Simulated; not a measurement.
# In3N3MnAuSb, r2SCAN: a self-consistent calculation at fixed positions

Program: an electronic-structure code (development build), plane waves with its own PAW datasets. The cell is a stack of two films. It was generated, and needn't be a real material.

## Input

Lengths are in Å, energies in eV and positions fractional. Keys for the starting density, mixing and convergence are left out.

```yaml
crystal:
  lattice:
    - [3.897593, -0.028796, -0.004697]
    - [1.923859, 3.367529, -0.015072]
    - [-0.013565, -0.042435, 11.216785]
  atoms:
    - { symbol: In, position: [0.956976, 0.468658, 0.042272] }
    - { symbol: In, position: [0.298421, 0.809651, 0.205955] }
    - { symbol: In, position: [0.615132, 0.135634, 0.358303] }
    - { symbol: "N", position: [0.625246, 0.122689, 0.122636] }
    - { symbol: "N", position: [0.964857, 0.467799, 0.283807] }
    - { symbol: "N", position: [0.294602, 0.80176, 0.44338] }
    - { symbol: Mn, position: [0.554561, 0.21817, 0.842949] }
    - { symbol: Au, position: [0.223446, 0.857801, 0.730353] }
    - { symbol: Sb, position: [0.875075, 0.553465, 0.61687] }
kpoints:
  mp_grid: { grid: [5, 5, 2], shift: [0.0, 0.0, 0.5] }
magnetization:
  spin_polarized: false
scf:
  occupations: { method: fermi_dirac }
  lower_state_search: "off"
hamiltonian:
  pseudopotentials: { kind: paw }
  xc: r2scan
basis:
  ecutwfc: 500
```

## Result

- Free energy: -41546.0098 eV per cell, -4616.2233 eV per atom (its zero depends on the PAW datasets)
- Energy extrapolated to zero smearing: -41545.8738 eV per cell
- Valence electrons: 103
- k-points at the start of the run: 25
- Spin: not polarised

Electrons near each atom are the smooth valence density's integral over a sphere (radii in Å: In 1.40, N 1.02, Mn 1.40, Au 1.40, Sb 1.40). The spheres may overlap, only waves up to 11 Å⁻¹ are summed, and the values aren't ionic charges.

| Atom | Electrons |
|---|---|
| In 1 | 11.43 |
| In 2 | 11.56 |
| In 3 | 11.43 |
| N 4 | 4.70 |
| N 5 | 4.74 |
| N 6 | 4.53 |
| Mn 7 | 14.16 |
| Au 8 | 18.23 |
| Sb 9 | 13.11 |

Long-wave Fourier components of the smooth valence density, as its integral over the cell times exp(-iG·r), in electrons:

| h k l | d, Å | Re | Im |
|---|---|---|---|
| 0 0 1 | 11.216 | 0.55 | 5.25 |
| 0 0 2 | 5.608 | -22.5 | -4.37 |
| 0 0 3 | 3.739 | 4.96 | -9.96 |
| 1 0 0 | 3.398 | -2.07 | -2.53 |
| 0 1 0 | 3.382 | 1.59 | 2.36 |
| 1 1 0 | 3.355 | 2.72 | -0.14 |
| 1 0 1 | 3.254 | 1.64 | 1.81 |
| 1 0 -1 | 3.251 | -5.34 | -1.36 |
| 0 1 -1 | 3.244 | 0.29 | -10.0 |
| 0 1 1 | 3.231 | -3.88 | -9.86 |
| 1 1 -1 | 3.220 | -2.21 | 0.06 |
| 1 1 1 | 3.209 | -1.00 | 9.19 |
| 1 0 2 | 2.909 | 4.90 | -6.27 |
| 0 1 -2 | 2.906 | -32.4 | -19.3 |

This state isn't known to be the ground state.
